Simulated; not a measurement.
# Br2Ba2H2, r2SCAN with spin-orbit coupling: a self-consistent calculation at fixed positions

Program: an electronic-structure code (development build), plane waves with its own PAW datasets. The cell is a known structure type with other elements put in, then strained and with its atoms displaced. It was generated, and needn't be a real material.

## Input

Lengths are in Å, energies in eV and positions fractional. Keys for the starting density, mixing and convergence are left out.

```yaml
crystal:
  lattice:
    - [4.395257, -0.04015, 0.016665]
    - [-0.04015, 4.381966, -0.00506]
    - [0.027451, -0.008335, 7.284397]
  atoms:
    - { symbol: Br, position: [0.253874, 0.261309, 0.675523] }
    - { symbol: Br, position: [0.713769, 0.725924, 0.355678] }
    - { symbol: Ba, position: [0.227416, 0.252264, 0.220235] }
    - { symbol: Ba, position: [0.763053, 0.74746, 0.779461] }
    - { symbol: H, position: [0.755851, 0.246761, 0.99841] }
    - { symbol: H, position: [0.22076, 0.781297, 0.986282] }
kpoints:
  mp_grid: { grid: [4, 4, 3], shift: [0.5, 0.5, 0.0] }
magnetization:
  noncollinear: true
  spin_orbit: true
scf:
  occupations: { method: fermi_dirac, width: 0.0168 }
hamiltonian:
  pseudopotentials: { kind: paw_fr }
  xc: r2scan
basis:
  ecutwfc: 500
```

## Result

- Free energy: -17522.2988 eV per cell, -2920.3831 eV per atom (its zero depends on the PAW datasets)
- Energy extrapolated to zero smearing: -17522.2988 eV per cell
- Valence electrons: 36
- k-points at the start of the run: 24
- Spin: spinor wavefunctions, with every site's spin moment under 0.01 μB

Electrons near each atom are the smooth valence density's integral over a sphere (radii in Å: Br 1.40, Ba 1.40, H 0.66). The spheres may overlap, only waves up to 11 Å⁻¹ are summed, and the values aren't ionic charges.

| Atom | Electrons |
|---|---|
| Br 1 | 6.20 |
| Br 2 | 6.20 |
| Ba 3 | 7.35 |
| Ba 4 | 7.38 |
| H 5 | 0.64 |
| H 6 | 0.65 |

Long-wave Fourier components of the smooth valence density, as the integral over the cell of the density times exp(-iG·r), in electrons:

| h k l | d, Å | Re | Im |
|---|---|---|---|
| 0 0 1 | 7.284 | -1.40 | 0.78 |
| 1 0 0 | 4.395 | 0.31 | -0.05 |
| 0 1 0 | 4.381 | -1.01 | -0.04 |
| 1 0 1 | 3.775 | -1.59 | -0.21 |
| 0 1 -1 | 3.758 | 3.49 | -0.90 |
| 0 1 1 | 3.751 | -2.07 | -0.43 |
| 1 0 -1 | 3.750 | 3.63 | -0.94 |
| 0 0 2 | 3.642 | -9.96 | 0.78 |
| 1 -1 0 | 3.131 | 12.0 | 0.34 |
| 1 1 0 | 3.075 | -11.3 | -1.09 |
| 1 -1 1 | 2.884 | -2.49 | -0.16 |
| 1 -1 -1 | 2.870 | -4.16 | -0.66 |
| 1 1 1 | 2.837 | 1.63 | 0.06 |
| 1 1 -1 | 2.829 | 4.72 | 0.79 |

This state isn't known to be the ground state.
